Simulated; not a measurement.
# F4Fe2, HSE06: a self-consistent calculation at fixed positions

Program: an electronic-structure code (development build), plane waves with its own PAW datasets. The cell is a known structure type with other elements put in, at an estimated volume. It was generated, and needn't be a real material.

## Input

Lengths are in Å, energies in eV and positions fractional. Keys for the starting density, mixing and convergence are left out.

```yaml
crystal:
  lattice:
    - [4.795279, 0.0, 0.0]
    - [0.0, 4.795279, 0.0]
    - [0.0, 0.0, 3.266413]
  atoms:
    - { symbol: F, position: [0.3046, 0.3046, 0.0], spin: 0.0 }
    - { symbol: F, position: [0.1954, 0.8046, 0.5], spin: 0.0 }
    - { symbol: F, position: [0.6954, 0.6954, 0.0], spin: 0.0 }
    - { symbol: F, position: [0.8046, 0.1954, 0.5], spin: 0.0 }
    - { symbol: Fe, position: [0.0, 0.0, 0.0], spin: 4.0 }
    - { symbol: Fe, position: [0.5, 0.5, 0.5], spin: -4.0 }
kpoints:
  mp_grid: { grid: [4, 4, 6], shift: [0, 0, 0] }
magnetization:
  spin_polarized: true
scf:
  occupations: { method: fermi_dirac }
hamiltonian:
  pseudopotentials: { kind: paw }
  xc: hse06
basis:
  ecutwfc: 420
```

## Result

- Free energy: -12194.6530 eV per cell, -2032.4422 eV per atom (its zero depends on the PAW datasets)
- Energy extrapolated to zero smearing: -12194.6530 eV per cell
- Valence electrons: 60
- k-points at the start of the run: 28
- Spin: collinear
- Total spin moment of the cell: about 0.0 μB

Electrons near each atom are the smooth valence density's integral over a sphere (radii in Å: F 0.96, Fe 1.40). The spheres may overlap, only waves up to 11 Å⁻¹ are summed, and the values aren't ionic charges. The spin moments are the program's own, from other spheres that don't overlap.

| Atom | Electrons | Spin moment, μB |
|---|---|---|
| F 1 | 6.78 | -0.01 |
| F 2 | 6.78 | 0.01 |
| F 3 | 6.78 | -0.01 |
| F 4 | 6.78 | 0.01 |
| Fe 5 | 15.23 | 3.50 |
| Fe 6 | 15.23 | -3.50 |

Long-wave Fourier components of the smooth valence density, as its integral over the cell times exp(-iG·r), in electrons:

| h k l | d, Å | Re | Im |
|---|---|---|---|
| 1 1 0 | 3.391 | 26.5 | 0.00 |
| 1 -1 0 | 3.391 | 26.5 | 0.00 |
| 0 1 1 | 2.700 | 14.3 | 0.00 |
| 0 1 -1 | 2.700 | 14.3 | 0.00 |
| 1 0 1 | 2.700 | 14.3 | 0.00 |
| 1 0 -1 | 2.700 | 14.3 | 0.00 |
| 0 2 0 | 2.398 | 5.06 | 0.00 |
| 2 0 0 | 2.398 | 5.06 | 0.00 |
| 1 1 1 | 2.352 | -16.5 | 0.00 |
| 1 1 -1 | 2.352 | -16.5 | 0.00 |
| 1 -1 1 | 2.352 | 16.5 | 0.00 |
| 1 -1 -1 | 2.352 | 16.5 | 0.00 |
| 1 2 0 | 2.144 | 10.5 | 0.00 |
| 1 -2 0 | 2.144 | -10.5 | 0.00 |

This state isn't known to be the ground state. A hybrid can settle in a wrong state on a partly filled d or f shell, so these values are doubtful.
